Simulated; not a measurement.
# K2NaF6Mo, a composed functional: a self-consistent calculation at fixed positions

Program: an electronic-structure code (development build), plane waves with its own PAW datasets. The cell is a slab in vacuum. It was generated, and needn't be a real material.

## Input

Lengths are in Å, energies in eV and positions fractional. Keys for the starting density, mixing and convergence are left out.

```yaml
crystal:
  lattice:
    - [5.891174, 0.0, 0.0]
    - [2.852349, 5.371229, 0.0]
    - [0.0, 0.0, 17.701977]
  atoms:
    - { symbol: K, position: [0.470454, 0.562658, 0.237615] }
    - { symbol: K, position: [0.853128, 0.884737, 0.105339] }
    - { symbol: Na, position: [0.546042, 0.538515, 0.03726] }
    - { symbol: F, position: [0.339013, 0.360979, 0.108744] }
    - { symbol: F, position: [0.976435, 0.554034, 0.233536] }
    - { symbol: F, position: [0.992035, 0.065665, 0.236665] }
    - { symbol: F, position: [0.358326, 0.897722, 0.105434] }
    - { symbol: F, position: [0.468229, 0.067966, 0.235145] }
    - { symbol: F, position: [0.873717, 0.382373, 0.106796] }
    - { symbol: Mo, position: [0.165058, 0.227674, 0.171022] }
kpoints:
  mp_grid: { grid: [4, 4, 1], shift: [0.5, 0.0, 0.0] }
magnetization:
  spin_polarized: false
scf:
  occupations: { method: fermi_dirac, width: 0.0848 }
  lower_state_search: "off"
hamiltonian:
  pseudopotentials: { kind: paw }
  xc: { exchange: r2scan, correlation: pbe }
basis:
  ecutwfc: 500
```

## Result

- Free energy: -14406.5305 eV per cell, -1440.6530 eV per atom (its zero depends on the PAW datasets)
- Energy extrapolated to zero smearing: -14406.4004 eV per cell
- Valence electrons: 83
- k-points at the start of the run: 8
- Spin: not polarised

Electrons near each atom are the smooth valence density's integral over a sphere (radii in Å: K 1.40, Na 1.40, F 0.96, Mo 1.40). The spheres may overlap, only waves up to 11 Å⁻¹ are summed, and the values aren't ionic charges.

| Atom | Electrons |
|---|---|
| K 1 | 7.79 |
| K 2 | 7.80 |
| Na 3 | 8.31 |
| F 4 | 6.80 |
| F 5 | 6.73 |
| F 6 | 6.73 |
| F 7 | 6.75 |
| F 8 | 6.76 |
| F 9 | 6.82 |
| Mo 10 | 13.06 |

Long-wave Fourier components of the smooth valence density, as the integral over the cell of the density times exp(-iG·r), in electrons:

| h k l | d, Å | Re | Im |
|---|---|---|---|
| 0 0 1 | 17.702 | 40.9 | -62.1 |
| 0 0 2 | 8.851 | -21.4 | -47.6 |
| 0 0 3 | 5.901 | -24.4 | -2.48 |
| 0 1 0 | 5.371 | -5.11 | -10.4 |
| 1 0 0 | 5.203 | -0.78 | -8.95 |
| 0 1 1 | 5.140 | -15.5 | -3.73 |
| 0 1 -1 | 5.140 | 4.69 | -4.16 |
| 1 1 0 | 5.127 | -4.84 | -11.7 |
| 1 0 1 | 4.992 | -12.8 | -6.46 |
| 1 0 -1 | 4.992 | 5.60 | 0.91 |
| 1 1 1 | 4.925 | -7.80 | 0.55 |
| 1 1 -1 | 4.925 | 7.57 | -14.7 |
| 0 1 2 | 4.592 | -15.0 | 8.82 |
| 0 1 -2 | 4.592 | 2.45 | 6.60 |

This state isn't known to be the ground state.
